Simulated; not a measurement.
# Se2CrCu, PBE: a self-consistent calculation at fixed positions

Program: an electronic-structure code (development build), plane waves with its own PAW datasets. The cell is disordered. It was generated, and needn't be a real material.

## Input

Lengths are in Å, energies in eV and positions fractional. Keys for the starting density, mixing and convergence are left out.

```yaml
crystal:
  lattice:
    - [4.273984, 0.357525, -0.391628]
    - [0.163685, 4.516084, 0.396991]
    - [-0.006989, 0.287935, 4.466616]
  atoms:
    - { symbol: Se, position: [0.424821, 0.146455, 0.677962] }
    - { symbol: Se, position: [0.904974, 0.051821, 0.336458] }
    - { symbol: Cr, position: [0.896859, 0.527211, 0.797623] }
    - { symbol: Cu, position: [0.435845, 0.6987, 0.202016] }
kpoints:
  mp_grid: { grid: [4, 4, 4], shift: [0.0, 0.5, 0.0] }
magnetization:
  spin_polarized: false
scf:
  occupations: { method: fermi_dirac }
  lower_state_search: "off"
hamiltonian:
  pseudopotentials: { kind: paw }
  xc: pbe
basis:
  ecutwfc: 420
```

## Result

- Free energy: -20937.2328 eV per cell, -5234.3082 eV per atom (its zero depends on the PAW datasets)
- Energy extrapolated to zero smearing: -20937.0891 eV per cell
- Valence electrons: 65
- k-points at the start of the run: 32
- Spin: not polarised

Electrons near each atom are the smooth valence density's integral over a sphere (radii in Å: Se 1.40, Cr 1.40, Cu 1.40). The spheres may overlap, only waves up to 11 Å⁻¹ are summed, and the values aren't ionic charges.

| Atom | Electrons |
|---|---|
| Se 1 | 14.82 |
| Se 2 | 14.81 |
| Cr 3 | 12.72 |
| Cu 4 | 18.11 |

Long-wave Fourier components of the smooth valence density, as its integral over the cell times exp(-iG·r), in electrons:

| h k l | d, Å | Re | Im |
|---|---|---|---|
| 0 1 0 | 4.449 | 3.94 | 3.00 |
| 0 0 1 | 4.400 | -4.18 | -4.46 |
| 1 0 0 | 4.256 | -7.07 | 1.65 |
| 0 1 1 | 3.418 | 4.28 | 2.85 |
| 1 1 0 | 3.289 | 2.02 | -7.83 |
| 1 0 -1 | 3.235 | -1.12 | -4.56 |
| 1 0 1 | 2.910 | -3.38 | 2.47 |
| 0 1 -1 | 2.901 | -28.2 | 17.0 |
| 1 -1 0 | 2.899 | -2.83 | 5.65 |
| 1 1 1 | 2.684 | -8.22 | -39.9 |
| 1 -1 -1 | 2.647 | -38.8 | 13.6 |
| 1 1 -1 | 2.587 | 6.97 | 24.2 |
| 1 -1 1 | 2.244 | 26.7 | -7.52 |
| 0 2 0 | 2.224 | 1.67 | -23.3 |

This state isn't known to be the ground state.
